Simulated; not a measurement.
# Cu2O10P2, LDA: a self-consistent calculation at fixed positions

Program: an electronic-structure code (development build), plane waves with its own PAW datasets. The cell is a known structure type with other elements put in, at an estimated volume. It was generated, and needn't be a real material.

## Input

Lengths are in Å, energies in eV and positions fractional. Keys for the starting density, mixing and convergence are left out.

```yaml
crystal:
  lattice:
    - [6.38312786, 0.0, 0.0]
    - [0.0, 6.38312786, 0.0]
    - [0.0, 0.0, 4.10598098]
  atoms:
    - { symbol: Cu, position: [0.25, 0.25, 0.7815] }
    - { symbol: Cu, position: [0.75, 0.75, 0.2185] }
    - { symbol: O, position: [0.25, 0.25, 0.2048] }
    - { symbol: O, position: [0.75, 0.75, 0.7952] }
    - { symbol: P, position: [0.25, 0.75, 0.5] }
    - { symbol: P, position: [0.75, 0.25, 0.5] }
    - { symbol: O, position: [0.75, 0.4445, 0.2869] }
    - { symbol: O, position: [0.0555, 0.75, 0.2869] }
    - { symbol: O, position: [0.75, 0.0555, 0.2869] }
    - { symbol: O, position: [0.4445, 0.75, 0.2869] }
    - { symbol: O, position: [0.25, 0.5555, 0.7131] }
    - { symbol: O, position: [0.5555, 0.25, 0.7131] }
    - { symbol: O, position: [0.25, 0.9445, 0.7131] }
    - { symbol: O, position: [0.9445, 0.25, 0.7131] }
kpoints:
  mp_grid: { grid: [3, 3, 5], shift: [0.5, 0.5, 0.0] }
magnetization:
  spin_polarized: false
scf:
  occupations: { method: fermi_dirac }
  lower_state_search: "off"
hamiltonian:
  pseudopotentials: { kind: paw }
  xc: lda
basis:
  ecutwfc: 420
```

## Result

- Free energy: -20099.6978 eV per cell, -1435.6927 eV per atom (its zero depends on the PAW datasets)
- Energy extrapolated to zero smearing: -20099.3141 eV per cell
- Valence electrons: 108
- k-points at the start of the run: 9
- Spin: not polarised

Electrons near each atom are the smooth valence density's integral over a sphere (radii in Å: Cu 1.40, O 0.95, P 1.39). The spheres may overlap, only waves up to 11 Å⁻¹ are summed, and the values aren't ionic charges.

| Atom | Electrons |
|---|---|
| Cu 1 | 19.35 |
| Cu 2 | 19.35 |
| O 3 | 5.36 |
| O 4 | 5.36 |
| P 5 | 10.10 |
| P 6 | 10.10 |
| O 7 | 5.77 |
| O 8 | 5.77 |
| O 9 | 5.77 |
| O 10 | 5.77 |
| O 11 | 5.77 |
| O 12 | 5.77 |
| O 13 | 5.77 |
| O 14 | 5.77 |

Long-wave Fourier components of the smooth valence density, as its integral over the cell times exp(-iG·r), in electrons:

| h k l | d, Å | Re | Im |
|---|---|---|---|
| 1 1 0 | 4.514 | -23.0 | 0.00 |
| 1 -1 0 | 4.514 | 23.0 | 0.00 |
| 0 0 1 | 4.106 | -5.26 | 0.00 |
| 0 1 1 | 3.453 | 32.8 | 0.00 |
| 0 1 -1 | 3.453 | -32.8 | 0.00 |
| 1 0 1 | 3.453 | 32.8 | 0.00 |
| 1 0 -1 | 3.453 | -32.8 | 0.00 |
| 0 2 0 | 3.192 | -45.8 | 0.00 |
| 2 0 0 | 3.192 | -45.8 | 0.00 |
| 1 1 1 | 3.037 | -14.1 | 0.00 |
| 1 1 -1 | 3.037 | -14.1 | 0.00 |
| 1 -1 1 | 3.037 | 14.1 | 0.00 |
| 1 -1 -1 | 3.037 | 14.1 | 0.00 |
| 0 2 1 | 2.520 | -4.52 | 0.00 |

This state isn't known to be the ground state.
